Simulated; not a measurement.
# HgAs2O6, HSE06: a self-consistent calculation at fixed positions

Program: an electronic-structure code (development build), plane waves with its own PAW datasets. The cell matches entry 8101392 of the Crystallography Open Database, at 0.982 times its volume per atom.

## Input

Lengths are in Å, energies in eV and positions fractional. Keys for the starting density, mixing and convergence are left out.

```yaml
crystal:
  lattice:
    - [4.820471, 0.0, 0.0]
    - [-2.410236, 4.174654, 0.0]
    - [0.0, 0.0, 4.954743]
  atoms:
    - { symbol: Hg, position: [0.0, 0.0, 0.0] }
    - { symbol: As, position: [0.3333, 0.6667, 0.5] }
    - { symbol: As, position: [0.6667, 0.3333, 0.5] }
    - { symbol: O, position: [0.38, 0.0, 0.2955] }
    - { symbol: O, position: [0.0, 0.38, 0.2955] }
    - { symbol: O, position: [0.62, 0.62, 0.2955] }
    - { symbol: O, position: [0.0, 0.62, 0.7045] }
    - { symbol: O, position: [0.62, 0.0, 0.7045] }
    - { symbol: O, position: [0.38, 0.38, 0.7045] }
kpoints:
  mp_grid: { grid: [3, 3, 2], shift: [0, 0, 0] }
magnetization:
  spin_polarized: false
scf:
  occupations: { method: fermi_dirac, width: 0.1139 }
hamiltonian:
  pseudopotentials: { kind: paw }
  xc: hse06
basis:
  ecutwfc: 420
```

## Result

The hybrid ran on the mesh above. Its free energy and density were then corrected to a 4×4×4 mesh, by adding the change that a PBE run showed between the two meshes.

- Free energy: -26928.6313 eV per cell, -2992.0701 eV per atom (its zero depends on the PAW datasets)
- Valence electrons: 86
- k-points at the start of the run: 8
- Spin: not polarised

Electrons near each atom are the smooth valence density's integral over a sphere (radii in Å: Hg 1.40, As 1.40, O 0.95). The spheres may overlap, only waves up to 11 Å⁻¹ are summed, and the values aren't ionic charges.

| Atom | Electrons |
|---|---|
| Hg 1 | 18.39 |
| As 2 | 16.51 |
| As 3 | 16.51 |
| O 4 | 5.85 |
| O 5 | 5.85 |
| O 6 | 5.85 |
| O 7 | 5.85 |
| O 8 | 5.85 |
| O 9 | 5.85 |

Long-wave Fourier components of the smooth valence density, as its integral over the cell times exp(-iG·r), in electrons:

| h k l | d, Å | Re | Im |
|---|---|---|---|
| 0 0 1 | 4.955 | -17.4 | 0.00 |
| 0 1 0 | 4.175 | -0.99 | 0.00 |
| 1 0 0 | 4.175 | -0.99 | 0.00 |
| 1 -1 0 | 4.175 | -1.00 | 0.00 |
| 0 1 1 | 3.192 | 24.4 | 0.00 |
| 0 1 -1 | 3.192 | 24.4 | 0.00 |
| 1 0 1 | 3.192 | 24.4 | 0.00 |
| 1 0 -1 | 3.192 | 24.4 | 0.00 |
| 1 -1 1 | 3.192 | 24.4 | 0.00 |
| 1 -1 -1 | 3.192 | 24.4 | 0.00 |
| 0 0 2 | 2.477 | 8.25 | 0.00 |
| 1 1 0 | 2.410 | 16.3 | 0.00 |
| 1 -2 0 | 2.410 | 16.3 | 0.00 |
| 2 -1 0 | 2.410 | 16.3 | 0.00 |

This state isn't known to be the ground state.
